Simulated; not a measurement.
# Na2Sc2Se4, PBE: a self-consistent calculation at fixed positions

Program: an electronic-structure code (development build), plane waves with its own PAW datasets. The cell is strained, with displaced atoms. It was generated, and needn't be a real material.

## Input

Lengths are in Å, energies in eV and positions fractional. Keys for the starting density, mixing and convergence are left out.

```yaml
crystal:
  lattice:
    - [5.945848, 3.425936, -0.060849]
    - [-1.990979, 3.441576, -0.06629]
    - [1.986741, 1.00993, 6.717143]
  atoms:
    - { symbol: Na, position: [0.981767, 0.029665, 0.979726] }
    - { symbol: Na, position: [0.498573, 0.527685, 0.008935] }
    - { symbol: Sc, position: [0.013317, 0.548035, 0.488166] }
    - { symbol: Sc, position: [0.536418, 0.9736, 0.498361] }
    - { symbol: Se, position: [0.265297, 0.500607, 0.696251] }
    - { symbol: Se, position: [0.763947, 0.941905, 0.723231] }
    - { symbol: Se, position: [0.223338, 0.995222, 0.261869] }
    - { symbol: Se, position: [0.724361, 0.495867, 0.302439] }
kpoints:
  mp_grid: { grid: [3, 5, 3], shift: [0.5, 0.0, 0.5] }
magnetization:
  spin_polarized: false
scf:
  occupations: { method: gaussian, width: 0.1869 }
  lower_state_search: "off"
hamiltonian:
  pseudopotentials: { kind: paw }
  xc: pbe
basis:
  ecutwfc: 420
```

## Result

- Free energy: -29132.6530 eV per cell, -3641.5816 eV per atom (its zero depends on the PAW datasets)
- Energy extrapolated to zero smearing: -29132.6530 eV per cell
- Valence electrons: 104
- k-points at the start of the run: 23
- Spin: not polarised

Electrons near each atom are the smooth valence density's integral over a sphere (radii in Å: Na 1.40, Sc 1.40, Se 1.40). The spheres may overlap, only waves up to 11 Å⁻¹ are summed, and the values aren't ionic charges.

| Atom | Electrons |
|---|---|
| Na 1 | 8.28 |
| Na 2 | 8.28 |
| Sc 3 | 9.63 |
| Sc 4 | 9.62 |
| Se 5 | 15.13 |
| Se 6 | 15.20 |
| Se 7 | 15.11 |
| Se 8 | 15.22 |

Long-wave Fourier components of the smooth valence density, as its integral over the cell times exp(-iG·r), in electrons:

| h k l | d, Å | Re | Im |
|---|---|---|---|
| 0 0 1 | 6.734 | -15.8 | -0.41 |
| 1 0 0 | 6.533 | 0.14 | 2.15 |
| 1 0 1 | 5.628 | -0.96 | -1.05 |
| 1 0 -1 | 4.103 | 1.84 | -2.04 |
| 0 1 0 | 3.974 | -0.63 | 8.19 |
| 0 1 -1 | 3.475 | 8.58 | -4.85 |
| 1 0 2 | 3.454 | -9.82 | 5.01 |
| 1 1 0 | 3.409 | 2.99 | 1.33 |
| 1 -1 0 | 3.382 | 9.89 | 3.47 |
| 0 1 1 | 3.373 | 0.98 | -3.12 |
| 2 0 1 | 3.372 | -0.89 | 5.51 |
| 0 0 2 | 3.367 | -13.9 | -0.15 |
| 1 -1 1 | 3.279 | -19.5 | 5.10 |
| 2 0 0 | 3.267 | -18.4 | -5.70 |

This state isn't known to be the ground state.
